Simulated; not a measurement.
# Pb3O8V2, a composed functional: a self-consistent calculation at fixed positions

Program: an electronic-structure code (development build), plane waves with its own PAW datasets. The cell matches entry 1534194 of the Crystallography Open Database, at 1.000 times its volume per atom.

## Input

Lengths are in Å, energies in eV and positions fractional. Keys for the starting density, mixing and convergence are left out.

```yaml
crystal:
  lattice:
    - [7.65, 0.0, 0.0]
    - [5.31125, 5.50573, 0.0]
    - [5.31125, 2.25613, 5.02224]
  atoms:
    - { symbol: Pb, position: [0.0, 0.0, 0.0] }
    - { symbol: O, position: [0.335, 0.335, 0.335] }
    - { symbol: O, position: [0.665, 0.665, 0.665] }
    - { symbol: O, position: [0.282, 0.282, 0.75] }
    - { symbol: O, position: [0.75, 0.282, 0.282] }
    - { symbol: O, position: [0.282, 0.75, 0.282] }
    - { symbol: O, position: [0.718, 0.718, 0.25] }
    - { symbol: O, position: [0.718, 0.25, 0.718] }
    - { symbol: O, position: [0.25, 0.718, 0.718] }
    - { symbol: Pb, position: [0.208, 0.208, 0.208] }
    - { symbol: Pb, position: [0.792, 0.792, 0.792] }
    - { symbol: V, position: [0.412, 0.412, 0.412] }
    - { symbol: V, position: [0.588, 0.588, 0.588] }
kpoints:
  mp_grid: { grid: [4, 4, 4], shift: [0.0, 0.0, 0.0] }
magnetization:
  spin_polarized: false
scf:
  occupations: { method: fermi_dirac, width: 0.032 }
  lower_state_search: "off"
hamiltonian:
  pseudopotentials: { kind: paw }
  xc:
    exchange: { pbe: { weight: 1.0, kappa: 0.563, mu: 0.1282 } }
    correlation: pbesol
total_charge: -1
basis:
  ecutwfc: 420
```

## Result

- Free energy: -45526.8498 eV per cell, -3502.0654 eV per atom (its zero depends on the PAW datasets)
- Energy extrapolated to zero smearing: -45526.8369 eV per cell
- Valence electrons: 117
- k-points at the start of the run: 13
- Spin: not polarised

Electrons near each atom are the smooth valence density's integral over a sphere (radii in Å: Pb 1.40, O 0.95, V 1.40). The spheres may overlap, only waves up to 11 Å⁻¹ are summed, and the values aren't ionic charges.

| Atom | Electrons |
|---|---|
| Pb 1 | 11.72 |
| O 2 | 5.80 |
| O 3 | 5.80 |
| O 4 | 5.66 |
| O 5 | 5.66 |
| O 6 | 5.66 |
| O 7 | 5.66 |
| O 8 | 5.66 |
| O 9 | 5.66 |
| Pb 10 | 11.73 |
| Pb 11 | 11.73 |
| V 12 | 15.61 |
| V 13 | 15.61 |

Long-wave Fourier components of the smooth valence density, as its integral over the cell times exp(-iG·r), in electrons:

| h k l | d, Å | Re | Im |
|---|---|---|---|
| 1 1 1 | 6.826 | -5.08 | 0.00 |
| 0 0 1 | 5.022 | -11.9 | 0.00 |
| 1 0 0 | 5.022 | -11.9 | 0.00 |
| 0 1 0 | 5.022 | -11.9 | 0.00 |
| 0 1 1 | 4.622 | 7.85 | 0.00 |
| 1 0 1 | 4.622 | 7.85 | 0.00 |
| 1 1 0 | 4.622 | 7.85 | 0.00 |
| 1 1 2 | 3.641 | -6.23 | 0.00 |
| 1 2 1 | 3.641 | -6.23 | 0.00 |
| 2 1 1 | 3.641 | -6.23 | 0.00 |
| 2 2 2 | 3.413 | -19.5 | 0.00 |
| 1 2 2 | 3.213 | 31.1 | 0.00 |
| 2 1 2 | 3.213 | 31.1 | 0.00 |
| 2 2 1 | 3.213 | 31.1 | 0.00 |

This state isn't known to be the ground state.
